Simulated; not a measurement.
# O8Sm4AuLi, PBE: a self-consistent calculation at fixed positions

Program: an electronic-structure code (development build), plane waves with its own PAW datasets. The cell is a known structure type with other elements put in, at an estimated volume. It was generated, and needn't be a real material.

## Input

Lengths are in Å, energies in eV and positions fractional. Keys for the starting density, mixing and convergence are left out.

```yaml
crystal:
  lattice:
    - [-5.62671, 0.0, 0.0]
    - [0.0, -5.62076, 0.0]
    - [0.0, 2.81038, 6.080279]
  atoms:
    - { symbol: O, position: [0.747, 0.7532, 0.0] }
    - { symbol: O, position: [0.253, 0.2468, 0.0] }
    - { symbol: O, position: [0.747, 0.2468, 0.0] }
    - { symbol: O, position: [0.253, 0.7532, 0.0] }
    - { symbol: Sm, position: [0.0, 0.14907, 0.29814] }
    - { symbol: Sm, position: [0.0, 0.85093, 0.70186] }
    - { symbol: Sm, position: [0.5, 0.35036, 0.70072] }
    - { symbol: Sm, position: [0.5, 0.64964, 0.29928] }
    - { symbol: Au, position: [0.5, 0.0, 0.0] }
    - { symbol: O, position: [0.7508, 0.0, 0.5] }
    - { symbol: O, position: [0.2492, 0.5, 0.5] }
    - { symbol: O, position: [0.2492, 0.0, 0.5] }
    - { symbol: O, position: [0.7508, 0.5, 0.5] }
    - { symbol: Li, position: [0.0, 0.5, 0.0] }
kpoints:
  mp_grid: { grid: [3, 4, 3], shift: [0.5, 0.5, 0.0] }
magnetization:
  spin_polarized: false
scf:
  occupations: { method: gaussian, width: 0.018 }
  lower_state_search: "off"
hamiltonian:
  pseudopotentials: { kind: paw }
  xc: pbe
basis:
  ecutwfc: 420
```

## Result

- Free energy: -50868.6539 eV per cell, -3633.4753 eV per atom (its zero depends on the PAW datasets)
- Energy extrapolated to zero smearing: -50868.6438 eV per cell
- Valence electrons: 134
- k-points at the start of the run: 12
- Spin: not polarised

Electrons near each atom are the smooth valence density's integral over a sphere (radii in Å: O 0.95, Sm 1.40, Au 1.40, Li 1.40). The spheres may overlap, only waves up to 11 Å⁻¹ are summed, and the values aren't ionic charges.

| Atom | Electrons |
|---|---|
| O 1 | 5.66 |
| O 2 | 5.66 |
| O 3 | 5.66 |
| O 4 | 5.66 |
| Sm 5 | 13.72 |
| Sm 6 | 13.72 |
| Sm 7 | 13.72 |
| Sm 8 | 13.72 |
| Au 9 | 18.50 |
| O 10 | 5.67 |
| O 11 | 5.67 |
| O 12 | 5.67 |
| O 13 | 5.67 |
| Li 14 | 3.32 |

Long-wave Fourier components of the smooth valence density, as its integral over the cell times exp(-iG·r), in electrons:

| h k l | d, Å | Re | Im |
|---|---|---|---|
| 0 0 1 | 6.080 | 2.88 | 0.00 |
| 1 0 0 | 5.627 | -14.1 | 0.00 |
| 0 1 0 | 5.102 | 13.9 | 0.00 |
| 0 1 -1 | 5.102 | 13.9 | 0.00 |
| 1 0 1 | 4.130 | -12.5 | 0.00 |
| 1 0 -1 | 4.130 | -12.5 | 0.00 |
| 1 1 0 | 3.780 | 9.13 | 0.00 |
| 1 1 -1 | 3.780 | 9.13 | 0.00 |
| 1 -1 0 | 3.780 | 9.13 | 0.00 |
| 1 -1 1 | 3.780 | 9.13 | 0.00 |
| 0 1 1 | 3.288 | 10.8 | 0.00 |
| 0 1 -2 | 3.288 | 10.8 | 0.00 |
| 0 0 2 | 3.040 | 21.3 | 0.00 |
| 1 1 1 | 2.839 | -43.9 | 0.00 |

This state isn't known to be the ground state.
